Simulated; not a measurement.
# Br4Rb2I2Rh, r2SCAN: a self-consistent calculation at fixed positions

Program: an electronic-structure code (development build), plane waves with its own PAW datasets. The cell is a known structure type with other elements put in, then strained and with its atoms displaced. It was generated, and needn't be a real material.

## Input

Lengths are in Å, energies in eV and positions fractional. Keys for the starting density, mixing and convergence are left out.

```yaml
crystal:
  lattice:
    - [-4.123953, 4.254801, 4.44308]
    - [4.106996, -4.188191, 4.36519]
    - [4.157754, 4.221992, -4.380995]
  atoms:
    - { symbol: Br, position: [0.188423, 0.179276, 0.440367] }
    - { symbol: Br, position: [0.21669, 0.832278, 0.02128] }
    - { symbol: Br, position: [0.742727, 0.819231, 0.546271] }
    - { symbol: Br, position: [0.821081, 0.245382, 0.051054] }
    - { symbol: Rb, position: [0.271428, 0.758997, 0.49305] }
    - { symbol: Rb, position: [0.759244, 0.325961, 0.502901] }
    - { symbol: I, position: [0.355662, 0.359683, 0.986407] }
    - { symbol: I, position: [0.637699, 0.648305, 0.023986] }
    - { symbol: Rh, position: [0.992599, 0.001713, 0.009825] }
kpoints:
  mp_grid: { grid: [3, 3, 3], shift: [0.0, 0.5, 0.5] }
magnetization:
  spin_polarized: false
scf:
  occupations: { method: fermi_dirac, width: 0.0454 }
  lower_state_search: "off"
hamiltonian:
  pseudopotentials: { kind: paw }
  xc: r2scan
basis:
  ecutwfc: 500
```

## Result

- Free energy: -39205.2738 eV per cell, -4356.1415 eV per atom (its zero depends on the PAW datasets)
- Energy extrapolated to zero smearing: -39205.2364 eV per cell
- Valence electrons: 97
- k-points at the start of the run: 14
- Spin: not polarised

Electrons near each atom are the smooth valence density's integral over a sphere (radii in Å: Br 1.40, Rb 1.40, I 1.40, Rh 1.40). The spheres may overlap, only waves up to 11 Å⁻¹ are summed, and the values aren't ionic charges.

| Atom | Electrons |
|---|---|
| Br 1 | 6.08 |
| Br 2 | 6.19 |
| Br 3 | 6.08 |
| Br 4 | 6.14 |
| Rb 5 | 7.44 |
| Rb 6 | 7.44 |
| I 7 | 15.27 |
| I 8 | 15.27 |
| Rh 9 | 16.08 |

Long-wave Fourier components of the smooth valence density, as its integral over the cell times exp(-iG·r), in electrons:

| h k l | d, Å | Re | Im |
|---|---|---|---|
| 1 0 0 | 6.153 | 1.43 | 0.39 |
| 0 1 -1 | 6.062 | -0.40 | -0.16 |
| 1 0 -1 | 6.039 | -0.72 | 1.00 |
| 0 1 0 | 6.015 | 1.91 | 0.36 |
| 0 0 1 | 5.941 | 30.0 | -5.03 |
| 1 -1 0 | 5.893 | 31.9 | 1.04 |
| 1 1 -1 | 4.404 | 17.8 | 5.94 |
| 1 -1 1 | 4.238 | 33.8 | 0.77 |
| 1 -1 -1 | 4.132 | 33.9 | 1.26 |
| 1 1 0 | 3.551 | 17.1 | -7.06 |
| 2 0 -1 | 3.550 | 20.2 | 2.55 |
| 1 1 -2 | 3.525 | 21.2 | -2.20 |
| 0 2 -1 | 3.506 | 17.4 | -2.94 |
| 1 0 1 | 3.491 | -0.84 | -2.01 |

This state isn't known to be the ground state.
